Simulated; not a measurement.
# Cs3F6Y, LDA: a self-consistent calculation at fixed positions

Program: an electronic-structure code (development build), plane waves with its own PAW datasets. The cell is a known structure type with other elements put in, at an estimated volume. It was generated, and needn't be a real material.

## Input

Lengths are in Å, energies in eV and positions fractional. Keys for the starting density, mixing and convergence are left out.

```yaml
crystal:
  lattice:
    - [0.0, 4.924813, 4.924813]
    - [4.924813, 0.0, 4.924813]
    - [4.924813, 4.924813, 0.0]
  atoms:
    - { symbol: Cs, position: [0.25, 0.25, 0.25] }
    - { symbol: Cs, position: [0.75, 0.75, 0.75] }
    - { symbol: Cs, position: [0.5, 0.5, 0.5] }
    - { symbol: F, position: [0.8, 0.2, 0.2] }
    - { symbol: F, position: [0.2, 0.8, 0.2] }
    - { symbol: F, position: [0.2, 0.8, 0.8] }
    - { symbol: F, position: [0.8, 0.2, 0.8] }
    - { symbol: F, position: [0.2, 0.2, 0.8] }
    - { symbol: F, position: [0.8, 0.8, 0.2] }
    - { symbol: "Y", position: [0.0, 0.0, 0.0] }
kpoints:
  mp_grid: { grid: [3, 3, 3], shift: [0.0, 0.0, 0.0] }
magnetization:
  spin_polarized: false
scf:
  occupations: { method: fermi_dirac }
  lower_state_search: "off"
hamiltonian:
  pseudopotentials: { kind: paw }
  xc: lda
basis:
  ecutwfc: 420
```

## Result

- Free energy: -25036.9687 eV per cell, -2503.6969 eV per atom (its zero depends on the PAW datasets)
- Energy extrapolated to zero smearing: -25036.9687 eV per cell
- Valence electrons: 80
- k-points at the start of the run: 4
- Spin: not polarised

Electrons near each atom are the smooth valence density's integral over a sphere (radii in Å: Cs 1.40, F 0.96, Y 1.40). The spheres may overlap, only waves up to 11 Å⁻¹ are summed, and the values aren't ionic charges.

| Atom | Electrons |
|---|---|
| Cs 1 | 6.65 |
| Cs 2 | 6.65 |
| Cs 3 | 6.68 |
| F 4 | 6.73 |
| F 5 | 6.73 |
| F 6 | 6.73 |
| F 7 | 6.73 |
| F 8 | 6.73 |
| F 9 | 6.73 |
| Y 10 | 10.23 |

Long-wave Fourier components of the smooth valence density, as its integral over the cell times exp(-iG·r), in electrons:

| h k l | d, Å | Re | Im |
|---|---|---|---|
| 0 0 1 | 5.687 | 14.6 | 0.00 |
| 0 1 0 | 5.687 | 14.6 | 0.00 |
| 1 0 0 | 5.687 | 14.6 | 0.00 |
| 1 1 1 | 5.687 | 14.6 | 0.00 |
| 0 1 1 | 4.925 | 18.0 | 0.00 |
| 1 0 1 | 4.925 | 18.0 | 0.00 |
| 1 1 0 | 4.925 | 18.0 | 0.00 |
| 0 1 -1 | 3.482 | 10.5 | 0.00 |
| 1 0 -1 | 3.482 | 10.5 | 0.00 |
| 1 1 2 | 3.482 | 10.5 | 0.00 |
| 1 2 1 | 3.482 | 10.5 | 0.00 |
| 1 -1 0 | 3.482 | 10.5 | 0.00 |
| 2 1 1 | 3.482 | 10.5 | 0.00 |
| 0 1 2 | 2.970 | 0.24 | 0.00 |

This state isn't known to be the ground state.
